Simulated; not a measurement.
# SrCoN3, PBE0: a self-consistent calculation at fixed positions

Program: an electronic-structure code (development build), plane waves with its own PAW datasets. The cell is a known structure type with other elements put in, at an estimated volume. It was generated, and needn't be a real material.

## Input

Lengths are in Å, energies in eV and positions fractional. Keys for the starting density, mixing and convergence are left out.

```yaml
crystal:
  lattice:
    - [3.87875076, 0.0, 0.0]
    - [0.0, 3.87875076, 0.0]
    - [0.0, 0.0, 3.87875076]
  atoms:
    - { symbol: Sr, position: [0.0, 0.0, 0.0] }
    - { symbol: Co, position: [0.5, 0.5, 0.5] }
    - { symbol: "N", position: [0.5, 0.5, 0.0] }
    - { symbol: "N", position: [0.0, 0.5, 0.5] }
    - { symbol: "N", position: [0.5, 0.0, 0.5] }
kpoints:
  mp_grid: { grid: [3, 3, 3], shift: [0, 0, 0] }
magnetization:
  spin_polarized: false
scf:
  occupations: { method: cold, width: 0.0454 }
hamiltonian:
  pseudopotentials: { kind: paw }
  xc: pbe0
basis:
  ecutwfc: 420
```

## Result

The hybrid ran on the mesh above. Its free energy and density were then corrected to a 5×5×5 mesh, by adding the change that a PBE run showed between the two meshes.

- Free energy: -9817.0009 eV per cell, -1963.4002 eV per atom (its zero depends on the PAW datasets)
- Valence electrons: 42
- k-points at the start of the run: 4
- Spin: not polarised

Electrons near each atom are the smooth valence density's integral over a sphere (radii in Å: Sr 1.40, Co 1.39, N 1.02). The spheres may overlap, only waves up to 11 Å⁻¹ are summed, and the values aren't ionic charges.

| Atom | Electrons |
|---|---|
| Sr 1 | 8.11 |
| Co 2 | 17.86 |
| N 3 | 4.62 |
| N 4 | 4.62 |
| N 5 | 4.62 |

Long-wave Fourier components of the smooth valence density, as its integral over the cell times exp(-iG·r), in electrons:

| h k l | d, Å | Re | Im |
|---|---|---|---|
| 0 0 1 | 3.879 | -11.8 | 0.00 |
| 0 1 0 | 3.879 | -11.8 | 0.00 |
| 1 0 0 | 3.879 | -11.8 | 0.00 |
| 0 1 1 | 2.743 | 12.9 | 0.00 |
| 0 1 -1 | 2.743 | 12.9 | 0.00 |
| 1 0 1 | 2.743 | 12.9 | 0.00 |
| 1 0 -1 | 2.743 | 12.9 | 0.00 |
| 1 1 0 | 2.743 | 12.9 | 0.00 |
| 1 -1 0 | 2.743 | 12.9 | 0.00 |
| 1 1 1 | 2.239 | -0.30 | 0.00 |
| 1 1 -1 | 2.239 | -0.30 | 0.00 |
| 1 -1 1 | 2.239 | -0.30 | 0.00 |
| 1 -1 -1 | 2.239 | -0.30 | 0.00 |
| 0 0 2 | 1.939 | 16.9 | 0.00 |

This state isn't known to be the ground state.
